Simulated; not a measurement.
# Se2Lu2F2, r2SCAN with spin-orbit coupling: a self-consistent calculation at fixed positions

Program: an electronic-structure code (development build), plane waves with its own PAW datasets. The cell is a known structure type with other elements put in, at an estimated volume. It was generated, and needn't be a real material.

## Input

Lengths are in Å, energies in eV and positions fractional. Keys for the starting density, mixing and convergence are left out.

```yaml
crystal:
  lattice:
    - [4.038611, 0.0, 0.0]
    - [-2.019305, 3.497545, 0.0]
    - [-2.019305, 1.165848, 8.341887]
  atoms:
    - { symbol: Se, position: [0.3911, 0.6089, 0.1733] }
    - { symbol: Se, position: [0.6089, 0.3911, 0.8267] }
    - { symbol: Lu, position: [0.5, 0.5, 0.5] }
    - { symbol: F, position: [0.1673, 0.8327, 0.5019] }
    - { symbol: F, position: [0.8327, 0.1673, 0.4981] }
    - { symbol: Lu, position: [0.0, 0.0, 0.0] }
kpoints:
  mp_grid: { grid: [5, 5, 2], shift: [0.0, 0.0, 0.5] }
magnetization:
  noncollinear: true
  spin_orbit: true
scf:
  occupations: { method: fermi_dirac }
hamiltonian:
  pseudopotentials: { kind: paw_fr }
  xc: r2scan
basis:
  ecutwfc: 500
```

## Result

- Free energy: -42019.4032 eV per cell, -7003.2339 eV per atom (its zero depends on the PAW datasets)
- Energy extrapolated to zero smearing: -42019.4032 eV per cell
- Valence electrons: 96
- k-points at the start of the run: 15
- Spin: spinor wavefunctions, with every site's spin moment under 0.01 μB

Electrons near each atom are the smooth valence density's integral over a sphere (radii in Å: Se 1.40, Lu 1.40, F 0.96). The spheres may overlap, only waves up to 11 Å⁻¹ are summed, and the values aren't ionic charges.

| Atom | Electrons |
|---|---|
| Se 1 | 15.31 |
| Se 2 | 15.31 |
| Lu 3 | 22.76 |
| F 4 | 6.77 |
| F 5 | 6.77 |
| Lu 6 | 22.88 |

Long-wave Fourier components of the smooth valence density, as its integral over the cell times exp(-iG·r), in electrons:

| h k l | d, Å | Re | Im |
|---|---|---|---|
| 0 0 1 | 8.342 | 0.47 | 0.00 |
| 0 0 2 | 4.171 | 37.5 | 0.00 |
| 0 1 0 | 3.464 | -12.7 | 0.00 |
| 1 0 0 | 3.464 | -12.7 | 0.00 |
| 1 -1 -1 | 3.464 | -12.7 | 0.00 |
| 0 1 1 | 3.368 | 35.3 | 0.00 |
| 1 -1 0 | 3.368 | 35.3 | 0.00 |
| 1 0 -1 | 3.368 | 35.3 | 0.00 |
| 0 1 -1 | 3.053 | 8.85 | 0.00 |
| 1 0 1 | 3.053 | 8.85 | 0.00 |
| 1 -1 -2 | 3.053 | 8.85 | 0.00 |
| 0 1 2 | 2.867 | 26.0 | 0.00 |
| 1 -1 1 | 2.867 | 26.0 | 0.00 |
| 1 0 -2 | 2.867 | 26.0 | 0.00 |

This state isn't known to be the ground state.
